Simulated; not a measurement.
# Lu4I4O4, r2SCAN: a self-consistent calculation at fixed positions

Program: an electronic-structure code (development build), plane waves with its own PAW datasets. The cell is strained, with displaced atoms. It was generated, and needn't be a real material.

## Input

Lengths are in Å, energies in eV and positions fractional. Keys for the starting density, mixing and convergence are left out.

```yaml
crystal:
  lattice:
    - [8.094491, 0.00062, -0.044923]
    - [0.00031, 3.951416, -0.040074]
    - [-0.053492, -0.095436, 9.240545]
  atoms:
    - { symbol: Lu, position: [0.362682, 0.743067, 0.399484] }
    - { symbol: Lu, position: [0.867644, 0.788497, 0.369824] }
    - { symbol: Lu, position: [0.134293, 0.265273, 0.60743] }
    - { symbol: Lu, position: [0.630212, 0.256874, 0.61577] }
    - { symbol: I, position: [0.129484, 0.321035, 0.171106] }
    - { symbol: I, position: [0.62934, 0.2619, 0.161496] }
    - { symbol: I, position: [0.356896, 0.792881, 0.820109] }
    - { symbol: I, position: [0.88265, 0.755964, 0.822015] }
    - { symbol: O, position: [0.378133, 0.191729, 0.505258] }
    - { symbol: O, position: [0.891336, 0.234857, 0.483365] }
    - { symbol: O, position: [0.130166, 0.746401, 0.458472] }
    - { symbol: O, position: [0.609195, 0.732715, 0.512643] }
kpoints:
  mp_grid: { grid: [3, 5, 2], shift: [0.0, 0.5, 0.0] }
magnetization:
  spin_polarized: false
scf:
  occupations: { method: fermi_dirac }
  lower_state_search: "off"
hamiltonian:
  pseudopotentials: { kind: paw }
  xc: r2scan
basis:
  ecutwfc: 500
```

## Result

- Free energy: -91383.6335 eV per cell, -7615.3028 eV per atom (its zero depends on the PAW datasets)
- Energy extrapolated to zero smearing: -91383.6335 eV per cell
- Valence electrons: 192
- k-points at the start of the run: 16
- Spin: not polarised

Electrons near each atom are the smooth valence density's integral over a sphere (radii in Å: Lu 1.40, I 1.40, O 0.95). The spheres may overlap, only waves up to 11 Å⁻¹ are summed, and the values aren't ionic charges.

| Atom | Electrons |
|---|---|
| Lu 1 | 23.27 |
| Lu 2 | 22.86 |
| Lu 3 | 22.78 |
| Lu 4 | 22.83 |
| I 5 | 15.14 |
| I 6 | 15.12 |
| I 7 | 15.12 |
| I 8 | 15.11 |
| O 9 | 5.82 |
| O 10 | 5.76 |
| O 11 | 5.80 |
| O 12 | 5.77 |

Long-wave Fourier components of the smooth valence density, as its integral over the cell times exp(-iG·r), in electrons:

| h k l | d, Å | Re | Im |
|---|---|---|---|
| 0 0 1 | 9.239 | -64.7 | -1.09 |
| 1 0 0 | 8.094 | 1.75 | -3.59 |
| 1 0 -1 | 6.123 | 0.05 | 8.01 |
| 1 0 1 | 6.054 | 3.86 | -0.02 |
| 0 0 2 | 4.619 | 2.82 | -0.14 |
| 2 0 0 | 4.047 | -9.55 | -0.47 |
| 1 0 -2 | 4.032 | -8.51 | -12.5 |
| 1 0 2 | 3.993 | -3.12 | 1.46 |
| 0 1 0 | 3.951 | 0.25 | 0.69 |
| 2 0 -1 | 3.723 | -3.91 | -1.84 |
| 2 0 1 | 3.692 | 9.97 | -0.63 |
| 0 1 -1 | 3.660 | -12.5 | -4.57 |
| 0 1 1 | 3.606 | 5.73 | 3.49 |
| 1 -1 0 | 3.550 | -4.77 | 2.51 |

This state isn't known to be the ground state.
